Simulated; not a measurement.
# Th2Sb2, PBE: a self-consistent calculation at fixed positions

Program: an electronic-structure code (development build), plane waves with its own PAW datasets. The cell is strained, with displaced atoms. It was generated, and needn't be a real material.

## Input

Lengths are in Å, energies in eV and positions fractional. Keys for the starting density, mixing and convergence are left out.

```yaml
crystal:
  lattice:
    - [-3.09182, 6.260972, 3.201277]
    - [3.104248, -0.007267, 3.22824]
    - [3.14922, 3.185305, -0.052239]
  atoms:
    - { symbol: Th, position: [0.004656, 0.000461, 0.002914] }
    - { symbol: Th, position: [0.499395, 0.507278, 0.996332] }
    - { symbol: Sb, position: [0.249138, 0.733315, 0.52281] }
    - { symbol: Sb, position: [0.749059, 0.237112, 0.511079] }
kpoints:
  mp_grid: { grid: [3, 5, 5], shift: [0.0, 0.5, 0.0] }
magnetization:
  spin_polarized: false
scf:
  occupations: { method: fermi_dirac, width: 0.1395 }
  lower_state_search: "off"
hamiltonian:
  pseudopotentials: { kind: paw }
  xc: pbe
basis:
  ecutwfc: 420
```

## Result

- Free energy: -39439.9180 eV per cell, -9859.9795 eV per atom (its zero depends on the PAW datasets)
- Energy extrapolated to zero smearing: -39439.8187 eV per cell
- Valence electrons: 54
- k-points at the start of the run: 38
- Spin: not polarised

Electrons near each atom are the smooth valence density's integral over a sphere (radii in Å: Th 1.40, Sb 1.40). The spheres may overlap, only waves up to 11 Å⁻¹ are summed, and the values aren't ionic charges.

| Atom | Electrons |
|---|---|
| Th 1 | 8.51 |
| Th 2 | 8.51 |
| Sb 3 | 13.37 |
| Sb 4 | 13.34 |

Long-wave Fourier components of the smooth valence density, as its integral over the cell times exp(-iG·r), in electrons:

| h k l | d, Å | Re | Im |
|---|---|---|---|
| 1 0 0 | 7.273 | -0.01 | -0.32 |
| 0 1 0 | 3.895 | -0.25 | 0.23 |
| 1 0 1 | 3.857 | 0.79 | -0.52 |
| 0 1 1 | 3.781 | -0.53 | 0.02 |
| 0 0 1 | 3.727 | -9.89 | 2.27 |
| 1 -1 0 | 3.656 | -9.98 | 1.94 |
| 1 1 1 | 3.648 | -10.1 | -0.21 |
| 2 0 0 | 3.636 | -10.1 | -0.51 |
| 1 1 0 | 3.247 | 27.7 | 1.54 |
| 2 0 1 | 3.159 | 26.7 | -1.95 |
| 1 -1 -1 | 3.123 | 26.4 | 0.43 |
| 1 0 -1 | 2.954 | -0.65 | -0.04 |
| 2 1 1 | 2.909 | 0.43 | -0.23 |
| 2 -1 0 | 2.869 | 0.21 | -0.40 |

This state isn't known to be the ground state.
